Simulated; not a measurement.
# Pr4Ge6Li4, PBE: a self-consistent calculation at fixed positions

Program: an electronic-structure code (development build), plane waves with its own PAW datasets. The cell is strained, with displaced atoms. It was generated, and needn't be a real material.

## Input

Lengths are in Å, energies in eV and positions fractional. Keys for the starting density, mixing and convergence are left out.

```yaml
crystal:
  lattice:
    - [4.541558, 0.032137, 0.045971]
    - [2.203068, -9.462844, 0.038379]
    - [-0.071506, 0.011365, -7.037559]
  atoms:
    - { symbol: Pr, position: [0.39754, 0.092145, 0.770926] }
    - { symbol: Pr, position: [0.500247, 0.908527, 0.282391] }
    - { symbol: Pr, position: [0.706724, 0.706092, 0.751665] }
    - { symbol: Pr, position: [0.295807, 0.311139, 0.26186] }
    - { symbol: Ge, position: [0.06324, 0.902805, 0.939023] }
    - { symbol: Ge, position: [0.909277, 0.114711, 0.426796] }
    - { symbol: Ge, position: [0.947909, 0.113005, 0.027718] }
    - { symbol: Ge, position: [0.068791, 0.885405, 0.575173] }
    - { symbol: Ge, position: [0.249507, 0.436134, 0.741317] }
    - { symbol: Ge, position: [0.658369, 0.592964, 0.237344] }
    - { symbol: Li, position: [0.190417, 0.604374, 0.455503] }
    - { symbol: Li, position: [0.784683, 0.364614, 0.938827] }
    - { symbol: Li, position: [0.822005, 0.348227, 0.575975] }
    - { symbol: Li, position: [0.220601, 0.632365, 0.076052] }
kpoints:
  mp_grid: { grid: [4, 2, 3], shift: [0.0, 0.5, 0.0] }
magnetization:
  spin_polarized: false
scf:
  occupations: { method: cold, width: 0.1495 }
  lower_state_search: "off"
hamiltonian:
  pseudopotentials: { kind: paw }
  xc: pbe
basis:
  ecutwfc: 420
```

## Result

- Free energy: -54330.2254 eV per cell, -3880.7304 eV per atom (its zero depends on the PAW datasets)
- Energy extrapolated to zero smearing: -54330.0785 eV per cell
- Valence electrons: 148
- k-points at the start of the run: 12
- Spin: not polarised

Electrons near each atom are the smooth valence density's integral over a sphere (radii in Å: Pr 1.40, Ge 1.40, Li 1.40). The spheres may overlap, only waves up to 11 Å⁻¹ are summed, and the values aren't ionic charges.

| Atom | Electrons |
|---|---|
| Pr 1 | 10.47 |
| Pr 2 | 10.43 |
| Pr 3 | 10.39 |
| Pr 4 | 10.35 |
| Ge 5 | 13.37 |
| Ge 6 | 13.02 |
| Ge 7 | 13.37 |
| Ge 8 | 13.14 |
| Ge 9 | 12.83 |
| Ge 10 | 12.85 |
| Li 11 | 2.85 |
| Li 12 | 2.81 |
| Li 13 | 2.87 |
| Li 14 | 2.92 |

Long-wave Fourier components of the smooth valence density, as its integral over the cell times exp(-iG·r), in electrons:

| h k l | d, Å | Re | Im |
|---|---|---|---|
| 0 1 0 | 9.478 | 22.2 | 0.86 |
| 0 0 1 | 7.036 | 0.38 | 3.21 |
| 0 1 -1 | 5.659 | 6.42 | -3.60 |
| 0 1 1 | 5.640 | -3.09 | 1.03 |
| 0 2 0 | 4.739 | 14.4 | -1.60 |
| 1 0 0 | 4.430 | 18.4 | -6.41 |
| 1 1 0 | 4.401 | 15.0 | -5.41 |
| 0 2 -1 | 3.937 | 16.6 | -7.86 |
| 0 2 1 | 3.924 | -12.0 | -1.83 |
| 1 0 -1 | 3.781 | -12.1 | -10.2 |
| 1 1 -1 | 3.766 | 19.5 | -0.98 |
| 1 0 1 | 3.717 | 16.1 | 9.96 |
| 1 -1 0 | 3.712 | 31.1 | 4.93 |
| 1 1 1 | 3.698 | -14.2 | -8.15 |

This state isn't known to be the ground state.
